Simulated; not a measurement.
# F6MgPd, HSE06: a self-consistent calculation at fixed positions

Program: an electronic-structure code (development build), plane waves with its own PAW datasets. The cell is strained, with displaced atoms. It was generated, and needn't be a real material.

## Input

Lengths are in Å, energies in eV and positions fractional. Keys for the starting density, mixing and convergence are left out.

```yaml
crystal:
  lattice:
    - [2.448187, 4.378531, 0.064153]
    - [-2.561806, 4.444129, 0.051962]
    - [0.048873, -2.880399, 4.511075]
  atoms:
    - { symbol: F, position: [0.240274, 0.627328, 0.76042] }
    - { symbol: F, position: [0.907423, 0.239986, 0.78156] }
    - { symbol: F, position: [0.625441, 0.900808, 0.786692] }
    - { symbol: F, position: [0.752845, 0.37637, 0.215037] }
    - { symbol: F, position: [0.083328, 0.753531, 0.218607] }
    - { symbol: F, position: [0.387982, 0.110134, 0.228501] }
    - { symbol: Mg, position: [0.499982, 0.489329, 0.488075] }
    - { symbol: Pd, position: [0.000364, 0.996293, 0.990501] }
kpoints:
  mp_grid: { grid: [3, 3, 2], shift: [0, 0, 0] }
magnetization:
  spin_polarized: false
scf:
  occupations: { method: fermi_dirac }
hamiltonian:
  pseudopotentials: { kind: paw }
  xc: hse06
basis:
  ecutwfc: 420
```

## Result

The hybrid ran on the mesh above. Its free energy and density were then corrected to a 4×4×4 mesh, by adding the change that a PBE run showed between the two meshes.

- Free energy: -13748.0939 eV per cell, -1718.5117 eV per atom (its zero depends on the PAW datasets)
- Valence electrons: 70
- k-points at the start of the run: 10
- Spin: not polarised

Electrons near each atom are the smooth valence density's integral over a sphere (radii in Å: F 0.96, Mg 1.40, Pd 1.40). The spheres may overlap, only waves up to 11 Å⁻¹ are summed, and the values aren't ionic charges.

| Atom | Electrons |
|---|---|
| F 1 | 6.79 |
| F 2 | 6.81 |
| F 3 | 6.74 |
| F 4 | 6.78 |
| F 5 | 6.75 |
| F 6 | 6.73 |
| Mg 7 | 9.26 |
| Pd 8 | 18.44 |

Long-wave Fourier components of the smooth valence density, as its integral over the cell times exp(-iG·r), in electrons:

| h k l | d, Å | Re | Im |
|---|---|---|---|
| 0 0 1 | 4.548 | 12.7 | 0.20 |
| 0 1 0 | 4.202 | 7.43 | -0.44 |
| 1 1 -1 | 4.163 | 6.07 | -1.58 |
| 1 0 0 | 4.128 | 7.68 | 0.64 |
| 1 1 0 | 3.749 | 23.4 | 2.17 |
| 0 1 -1 | 3.686 | 24.8 | -1.27 |
| 1 0 -1 | 3.614 | 22.9 | -0.42 |
| 0 1 1 | 2.708 | 14.2 | 1.87 |
| 1 0 1 | 2.697 | 15.4 | 2.78 |
| 1 1 -2 | 2.664 | 13.5 | -1.16 |
| 1 2 -1 | 2.564 | 0.61 | 0.29 |
| 2 1 -1 | 2.507 | 2.86 | 0.07 |
| 1 -1 0 | 2.504 | 2.59 | -0.97 |
| 1 1 1 | 2.349 | 2.98 | 0.06 |

This state isn't known to be the ground state.
